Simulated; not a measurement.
# O8Ta2In2, PBE: a self-consistent calculation at fixed positions

Program: an electronic-structure code (development build), plane waves with its own PAW datasets. The cell matches entry 4329321 of the Crystallography Open Database, at 1.012 times its volume per atom.

## Input

Lengths are in Å, energies in eV and positions fractional. Keys for the starting density, mixing and convergence are left out.

```yaml
crystal:
  lattice:
    - [4.849032, 0.0, 0.0]
    - [0.0, 5.797586, 0.0]
    - [-0.128759, 0.0, 5.175597]
  atoms:
    - { symbol: O, position: [0.23977, 0.11908, 0.59863] }
    - { symbol: O, position: [0.76023, 0.11908, 0.90137] }
    - { symbol: O, position: [0.76023, 0.88092, 0.40137] }
    - { symbol: O, position: [0.23977, 0.88092, 0.09863] }
    - { symbol: O, position: [0.28482, 0.39701, 0.06319] }
    - { symbol: O, position: [0.71518, 0.39701, 0.43681] }
    - { symbol: O, position: [0.71518, 0.60299, 0.93681] }
    - { symbol: O, position: [0.28482, 0.60299, 0.56319] }
    - { symbol: Ta, position: [0.5, 0.67397, 0.25] }
    - { symbol: Ta, position: [0.5, 0.32603, 0.75] }
    - { symbol: In, position: [0.0, 0.17845, 0.25] }
    - { symbol: In, position: [0.0, 0.82155, 0.75] }
kpoints:
  mp_grid: { grid: [4, 3, 4], shift: [0.5, 0.5, 0.0] }
magnetization:
  spin_polarized: false
scf:
  occupations: { method: fermi_dirac }
  lower_state_search: "off"
hamiltonian:
  pseudopotentials: { kind: paw }
  xc: pbe
basis:
  ecutwfc: 420
```

## Result

- Free energy: -35607.9217 eV per cell, -2967.3268 eV per atom (its zero depends on the PAW datasets)
- Energy extrapolated to zero smearing: -35607.9217 eV per cell
- Valence electrons: 100
- k-points at the start of the run: 16
- Spin: not polarised

Electrons near each atom are the smooth valence density's integral over a sphere (radii in Å: O 0.95, Ta 1.40, In 1.40). The spheres may overlap, only waves up to 11 Å⁻¹ are summed, and the values aren't ionic charges.

| Atom | Electrons |
|---|---|
| O 1 | 5.78 |
| O 2 | 5.78 |
| O 3 | 5.78 |
| O 4 | 5.78 |
| O 5 | 5.78 |
| O 6 | 5.78 |
| O 7 | 5.78 |
| O 8 | 5.78 |
| Ta 9 | 11.89 |
| Ta 10 | 11.89 |
| In 11 | 11.60 |
| In 12 | 11.60 |

Long-wave Fourier components of the smooth valence density, as its integral over the cell times exp(-iG·r), in electrons:

| h k l | d, Å | Re | Im |
|---|---|---|---|
| 0 1 0 | 5.798 | -1.56 | 0.00 |
| 1 0 0 | 4.848 | -2.09 | 0.00 |
| 0 1 1 | 3.861 | 1.62 | 0.00 |
| 0 1 -1 | 3.861 | -1.62 | 0.00 |
| 1 1 0 | 3.719 | 19.2 | 0.00 |
| 1 -1 0 | 3.719 | 19.2 | 0.00 |
| 1 1 -1 | 3.048 | 24.0 | 0.00 |
| 1 -1 -1 | 3.048 | -24.0 | 0.00 |
| 1 1 1 | 2.993 | -23.2 | 0.00 |
| 1 -1 1 | 2.993 | 23.2 | 0.00 |
| 0 2 0 | 2.899 | -10.1 | 0.00 |
| 0 0 2 | 2.588 | -7.21 | 0.00 |
| 0 2 1 | 2.529 | -3.51 | 0.00 |
| 0 2 -1 | 2.529 | 3.51 | 0.00 |

This state isn't known to be the ground state.
